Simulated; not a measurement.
# MnSe, a composed functional: a self-consistent calculation at fixed positions

Program: an electronic-structure code (development build), plane waves with its own PAW datasets. The cell is a known structure type with other elements put in, at an estimated volume. It was generated, and needn't be a real material.

## Input

Lengths are in Å, energies in eV and positions fractional. Keys for the starting density, mixing and convergence are left out.

```yaml
crystal:
  lattice:
    - [0.0, 2.891201, 2.891201]
    - [2.891201, 0.0, 2.891201]
    - [2.891201, 2.891201, 0.0]
  atoms:
    - { symbol: Mn, position: [0.0, 0.0, 0.0], spin: 4.5 }
    - { symbol: Se, position: [0.25, 0.25, 0.25] }
kpoints:
  mp_grid: { grid: [5, 5, 5], shift: [0, 0, 0] }
magnetization:
  spin_polarized: true
scf:
  occupations: { method: gaussian, width: 0.0276 }
hamiltonian:
  pseudopotentials: { kind: paw }
  xc:
    exchange: pbe
    correlation: pbe
    exx: { coeff: 0.187, omega: 0.255 }
basis:
  ecutwfc: 420
```

## Result

- Free energy: -9369.9472 eV per cell, -4684.9736 eV per atom (its zero depends on the PAW datasets)
- Energy extrapolated to zero smearing: -9369.9472 eV per cell
- Valence electrons: 31
- k-points at the start of the run: 10
- Spin: collinear
- Total spin moment of the cell: about 5.0 μB

Electrons near each atom are the smooth valence density's integral over a sphere (radii in Å: Mn 1.40, Se 1.40). The spheres may overlap, only waves up to 11 Å⁻¹ are summed, and the values aren't ionic charges. The spin moments are the program's own, from other spheres that don't overlap.

| Atom | Electrons | Spin moment, μB |
|---|---|---|
| Mn 1 | 14.03 | 4.38 |
| Se 2 | 15.25 | 0.07 |

Long-wave Fourier components of the smooth valence density, as its integral over the cell times exp(-iG·r), in electrons:

| h k l | d, Å | Re | Im |
|---|---|---|---|
| 0 0 1 | 3.338 | 10.9 | -11.7 |
| 0 1 0 | 3.338 | 10.9 | -11.7 |
| 1 0 0 | 3.338 | 10.9 | -11.7 |
| 1 1 1 | 3.338 | 10.9 | 11.7 |
| 0 1 1 | 2.891 | -0.56 | 0.00 |
| 1 0 1 | 2.891 | -0.56 | 0.00 |
| 1 1 0 | 2.891 | -0.56 | 0.00 |
| 0 1 -1 | 2.044 | 15.7 | 0.00 |
| 1 0 -1 | 2.044 | 15.7 | 0.00 |
| 1 1 2 | 2.044 | 15.7 | 0.00 |
| 1 -1 0 | 2.044 | 15.7 | 0.00 |
| 1 2 1 | 2.044 | 15.7 | 0.00 |
| 2 1 1 | 2.044 | 15.7 | 0.00 |
| 0 1 2 | 1.744 | 6.49 | 6.65 |

This state isn't known to be the ground state.
